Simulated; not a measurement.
# LaSe, PBE with spin-orbit coupling: a self-consistent calculation at fixed positions

Program: an electronic-structure code (development build), plane waves with its own PAW datasets. The cell is a known structure type with other elements put in, then strained and with its atoms displaced. It was generated, and needn't be a real material.

## Input

Lengths are in Å, energies in eV and positions fractional. Keys for the starting density, mixing and convergence are left out.

```yaml
crystal:
  lattice:
    - [-0.010062, 3.195986, 3.202339]
    - [3.121668, 0.04793, 3.144346]
    - [3.205227, 3.221552, -0.035628]
  atoms:
    - { symbol: La, position: [0.981507, 0.00196, 0.013814] }
    - { symbol: Se, position: [0.504224, 0.517381, 0.481398] }
kpoints:
  mp_grid: { grid: [5, 5, 5], shift: [0.5, 0.5, 0.5] }
magnetization:
  noncollinear: true
  spin_orbit: true
scf:
  occupations: { method: fermi_dirac }
hamiltonian:
  pseudopotentials: { kind: paw_fr }
  xc: pbe
basis:
  ecutwfc: 420
```

## Result

- Free energy: -11728.4617 eV per cell, -5864.2308 eV per atom (its zero depends on the PAW datasets)
- Energy extrapolated to zero smearing: -11728.4370 eV per cell
- Valence electrons: 27
- k-points at the start of the run: 63
- Spin: spinor wavefunctions, with every site's spin moment under 0.01 μB

Electrons near each atom are the smooth valence density's integral over a sphere (radii in Å: La 1.40, Se 1.40). The spheres may overlap, only waves up to 11 Å⁻¹ are summed, and the values aren't ionic charges.

| Atom | Electrons |
|---|---|
| La 1 | 8.17 |
| Se 2 | 15.05 |

Long-wave Fourier components of the smooth valence density, as its integral over the cell times exp(-iG·r), in electrons:

| h k l | d, Å | Re | Im |
|---|---|---|---|
| 0 0 1 | 3.729 | -6.85 | -1.93 |
| 1 0 0 | 3.689 | -6.96 | 0.96 |
| 1 1 1 | 3.674 | -6.92 | 0.33 |
| 0 1 0 | 3.600 | -6.86 | 1.27 |
| 1 1 0 | 3.190 | 15.6 | -1.08 |
| 1 0 1 | 3.184 | 15.7 | 1.15 |
| 0 1 1 | 3.167 | 15.6 | -0.34 |
| 1 0 -1 | 2.281 | 10.9 | -0.82 |
| 1 1 2 | 2.272 | 10.9 | 0.71 |
| 2 1 1 | 2.262 | 10.9 | -0.11 |
| 0 1 -1 | 2.245 | 10.6 | -1.79 |
| 1 -1 0 | 2.220 | 10.6 | 0.97 |
| 1 2 1 | 2.215 | 10.5 | -1.09 |
| 0 1 2 | 1.939 | -6.14 | -1.18 |

This state isn't known to be the ground state.
